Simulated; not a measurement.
# SnF2N2H4, r2SCAN: a self-consistent calculation at fixed positions

Program: an electronic-structure code (development build), plane waves with its own PAW datasets. The cell is strained, with displaced atoms. It was generated, and needn't be a real material.

## Input

Lengths are in Å, energies in eV and positions fractional. Keys for the starting density, mixing and convergence are left out.

```yaml
crystal:
  lattice:
    - [-0.01397, 3.371195, 0.00953]
    - [5.551837, -1.708589, -0.017801]
    - [1.427626, -0.020105, -5.017002]
  atoms:
    - { symbol: Sn, position: [0.99284, 0.990578, 0.012494] }
    - { symbol: F, position: [0.890975, 0.768985, 0.744909] }
    - { symbol: F, position: [0.125394, 0.237427, 0.241789] }
    - { symbol: "N", position: [0.599225, 0.215177, 0.768082] }
    - { symbol: "N", position: [0.404556, 0.786278, 0.241837] }
    - { symbol: H, position: [0.608963, 0.215279, 0.562905] }
    - { symbol: H, position: [0.379736, 0.773817, 0.431478] }
    - { symbol: H, position: [0.699516, 0.40159, 0.768731] }
    - { symbol: H, position: [0.308084, 0.599037, 0.216381] }
kpoints:
  mp_grid: { grid: [6, 4, 4], shift: [0.5, 0.5, 0.5] }
magnetization:
  spin_polarized: false
scf:
  occupations: { method: gaussian, width: 0.2862 }
  lower_state_search: "off"
hamiltonian:
  pseudopotentials: { kind: paw }
  xc: r2scan
basis:
  ecutwfc: 500
```

## Result

- Free energy: -8494.9277 eV per cell, -943.8809 eV per atom (its zero depends on the PAW datasets)
- Energy extrapolated to zero smearing: -8494.9277 eV per cell
- Valence electrons: 42
- k-points at the start of the run: 48
- Spin: not polarised

Electrons near each atom are the smooth valence density's integral over a sphere (radii in Å: Sn 1.40, F 0.96, N 1.02, H 0.66). The spheres may overlap, only waves up to 11 Å⁻¹ are summed, and the values aren't ionic charges.

| Atom | Electrons |
|---|---|
| Sn 1 | 12.31 |
| F 2 | 6.71 |
| F 3 | 6.72 |
| N 4 | 5.22 |
| N 5 | 5.32 |
| H 6 | 0.85 |
| H 7 | 1.03 |
| H 8 | 0.92 |
| H 9 | 0.83 |

Long-wave Fourier components of the smooth valence density, as its integral over the cell times exp(-iG·r), in electrons:

| h k l | d, Å | Re | Im |
|---|---|---|---|
| 0 1 0 | 5.330 | 13.5 | 0.59 |
| 0 0 1 | 5.014 | 10.6 | -0.83 |
| 0 1 1 | 4.290 | 6.95 | -0.73 |
| 0 1 -1 | 3.233 | 11.3 | 0.30 |
| 1 -1 0 | 3.220 | 10.3 | -0.33 |
| 1 0 0 | 3.208 | 9.68 | -0.01 |
| 1 -1 -1 | 2.826 | -4.84 | 0.92 |
| 1 0 1 | 2.803 | -4.25 | 0.01 |
| 0 2 1 | 2.679 | 7.63 | 0.27 |
| 0 2 0 | 2.665 | -9.16 | 1.27 |
| 1 0 -1 | 2.612 | 18.7 | 0.24 |
| 1 -1 1 | 2.606 | 19.4 | -0.69 |
| 0 1 2 | 2.556 | 5.78 | -0.75 |
| 0 0 2 | 2.507 | -9.10 | -1.60 |

This state isn't known to be the ground state.
